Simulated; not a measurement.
# P4In4RbIO3, r2SCAN: a self-consistent calculation at fixed positions

Program: an electronic-structure code (development build), plane waves with its own PAW datasets. The cell is a stack of two films. It was generated, and needn't be a real material.

## Input

Lengths are in Å, energies in eV and positions fractional. Keys for the starting density, mixing and convergence are left out.

```yaml
crystal:
  lattice:
    - [4.326733, -0.019849, 0.003213]
    - [-0.023728, 5.146774, 0.00872]
    - [0.010012, 0.02273, 13.504601]
  atoms:
    - { symbol: P, position: [0.765382, 0.830557, 0.077199] }
    - { symbol: P, position: [0.265896, 0.327965, 0.2358] }
    - { symbol: P, position: [0.750542, 0.827617, 0.397531] }
    - { symbol: P, position: [0.263029, 0.321996, 0.556197] }
    - { symbol: In, position: [0.758989, 0.323907, 0.080043] }
    - { symbol: In, position: [0.25262, 0.831655, 0.240594] }
    - { symbol: In, position: [0.759084, 0.317366, 0.40055] }
    - { symbol: In, position: [0.241941, 0.80823, 0.564353] }
    - { symbol: Rb, position: [0.069251, 0.060561, 0.754374] }
    - { symbol: I, position: [0.579238, 0.561321, 0.901972] }
    - { symbol: O, position: [0.069166, 0.565545, 0.911231] }
    - { symbol: O, position: [0.569774, 0.06353, 0.91327] }
    - { symbol: O, position: [0.571852, 0.564069, 0.752037] }
kpoints:
  mp_grid: { grid: [4, 4, 2], shift: [0.5, 0.0, 0.0] }
magnetization:
  spin_polarized: false
scf:
  occupations: { method: fermi_dirac }
  lower_state_search: "off"
hamiltonian:
  pseudopotentials: { kind: paw }
  xc: r2scan
basis:
  ecutwfc: 500
```

## Result

- Free energy: -37986.1176 eV per cell, -2922.0090 eV per atom (its zero depends on the PAW datasets)
- Energy extrapolated to zero smearing: -37986.0437 eV per cell
- Valence electrons: 116
- k-points at the start of the run: 16
- Spin: not polarised

Electrons near each atom are the smooth valence density's integral over a sphere (radii in Å: P 1.39, In 1.40, Rb 1.40, I 1.40, O 0.95). The spheres may overlap, only waves up to 11 Å⁻¹ are summed, and the values aren't ionic charges.

| Atom | Electrons |
|---|---|
| P 1 | 4.26 |
| P 2 | 4.35 |
| P 3 | 4.35 |
| P 4 | 4.31 |
| In 5 | 11.36 |
| In 6 | 11.33 |
| In 7 | 11.32 |
| In 8 | 11.33 |
| Rb 9 | 7.49 |
| I 10 | 14.96 |
| O 11 | 5.57 |
| O 12 | 5.39 |
| O 13 | 5.51 |

Long-wave Fourier components of the smooth valence density, as its integral over the cell times exp(-iG·r), in electrons:

| h k l | d, Å | Re | Im |
|---|---|---|---|
| 0 0 1 | 13.505 | 10.2 | 1.05 |
| 0 0 2 | 6.752 | 5.69 | 13.6 |
| 0 1 0 | 5.147 | -11.5 | 4.69 |
| 0 1 1 | 4.815 | -17.9 | -7.46 |
| 0 1 -1 | 4.804 | -5.86 | 4.19 |
| 0 0 3 | 4.502 | -7.78 | 11.0 |
| 1 0 0 | 4.327 | -9.24 | 5.71 |
| 1 0 1 | 4.122 | -6.43 | 10.2 |
| 1 0 -1 | 4.119 | -11.0 | 21.8 |
| 0 1 2 | 4.100 | -6.80 | -17.2 |
| 0 1 -2 | 4.087 | -9.55 | 7.23 |
| 1 0 2 | 3.645 | -18.2 | 5.04 |
| 1 0 -2 | 3.640 | 13.2 | 23.9 |
| 0 1 3 | 3.394 | -24.2 | -5.09 |

This state isn't known to be the ground state.
